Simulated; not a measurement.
# FB3Pd12La4, a composed functional: a self-consistent calculation at fixed positions

Program: an electronic-structure code (development build), plane waves with its own PAW datasets. The cell is a crystal's, with a point defect. It was generated, and needn't be a real material.

## Input

Lengths are in Å, energies in eV and positions fractional. Keys for the starting density, mixing and convergence are left out.

```yaml
crystal:
  lattice:
    - [4.165755, 0.09263, -4.125718]
    - [0.182878, 8.420069, -0.002383]
    - [4.245511, 0.090248, 4.205473]
  atoms:
    - { symbol: F, position: [0.001965, 0.249, 0.507095] }
    - { symbol: B, position: [0.000851, 0.740895, 0.505181] }
    - { symbol: B, position: [0.499134, 0.246071, 0.993364] }
    - { symbol: B, position: [0.492744, 0.750382, 0.008946] }
    - { symbol: Pd, position: [0.253285, 0.251898, 0.749426] }
    - { symbol: Pd, position: [0.249755, 0.747225, 0.764475] }
    - { symbol: Pd, position: [0.74093, 0.255971, 0.237066] }
    - { symbol: Pd, position: [0.7562, 0.749361, 0.255445] }
    - { symbol: Pd, position: [0.989852, 0.999293, 0.499738] }
    - { symbol: Pd, position: [0.010412, 0.509841, 0.506943] }
    - { symbol: Pd, position: [0.499692, 0.009516, 0.993388] }
    - { symbol: Pd, position: [0.505494, 0.492553, 0.006447] }
    - { symbol: Pd, position: [0.243777, 0.254762, 0.245046] }
    - { symbol: Pd, position: [0.230027, 0.744921, 0.250857] }
    - { symbol: Pd, position: [0.756831, 0.248963, 0.74867] }
    - { symbol: Pd, position: [0.751282, 0.748418, 0.759093] }
    - { symbol: La, position: [0.990638, 0.999101, 0.003731] }
    - { symbol: La, position: [0.005865, 0.498385, 0.013162] }
    - { symbol: La, position: [0.496153, 0.00722, 0.495001] }
    - { symbol: La, position: [0.514871, 0.501938, 0.508986] }
kpoints:
  mp_grid: { grid: [3, 2, 3], shift: [0.0, 0.0, 0.0] }
magnetization:
  spin_polarized: false
scf:
  occupations: { method: cold, width: 0.0211 }
  lower_state_search: "off"
hamiltonian:
  pseudopotentials: { kind: paw }
  xc: { exchange: { b88: 0.32, rpbe: 0.68 }, correlation: pbe }
basis:
  ecutwfc: 420
```

## Result

- Free energy: -110147.8625 eV per cell, -5507.3931 eV per atom (its zero depends on the PAW datasets)
- Energy extrapolated to zero smearing: -110147.8620 eV per cell
- Valence electrons: 276
- k-points at the start of the run: 10
- Spin: not polarised

Electrons near each atom are the smooth valence density's integral over a sphere (radii in Å: F 0.96, B 1.15, Pd 1.40, La 1.40). The spheres may overlap, only waves up to 11 Å⁻¹ are summed, and the values aren't ionic charges.

| Atom | Electrons |
|---|---|
| F 1 | 6.88 |
| B 2 | 3.52 |
| B 3 | 3.53 |
| B 4 | 3.23 |
| Pd 5 | 17.65 |
| Pd 6 | 17.66 |
| Pd 7 | 17.62 |
| Pd 8 | 17.68 |
| Pd 9 | 17.56 |
| Pd 10 | 17.70 |
| Pd 11 | 17.70 |
| Pd 12 | 17.66 |
| Pd 13 | 17.61 |
| Pd 14 | 17.73 |
| Pd 15 | 17.68 |
| Pd 16 | 17.65 |
| La 17 | 8.44 |
| La 18 | 8.48 |
| La 19 | 8.40 |
| La 20 | 8.43 |

Long-wave Fourier components of the smooth valence density, as its integral over the cell times exp(-iG·r), in electrons:

| h k l | d, Å | Re | Im |
|---|---|---|---|
| 0 1 0 | 8.414 | -2.34 | -5.04 |
| 0 0 1 | 5.973 | -0.65 | 0.32 |
| 1 0 0 | 5.861 | 6.82 | 1.11 |
| 0 1 1 | 4.941 | 0.54 | 3.10 |
| 1 1 0 | 4.881 | -0.25 | 3.39 |
| 0 1 -1 | 4.803 | -0.49 | 0.26 |
| 1 -1 0 | 4.740 | -0.12 | 0.52 |
| 0 2 0 | 4.207 | -44.0 | -2.67 |
| 1 0 1 | 4.202 | -43.8 | -1.63 |
| 1 0 -1 | 4.165 | -43.8 | 1.45 |
| 1 1 1 | 3.826 | 4.12 | 2.54 |
| 1 1 -1 | 3.735 | -0.96 | 4.04 |
| 1 -1 -1 | 3.731 | 1.10 | -4.47 |
| 1 -1 1 | 3.696 | -4.23 | -6.39 |

This state isn't known to be the ground state.
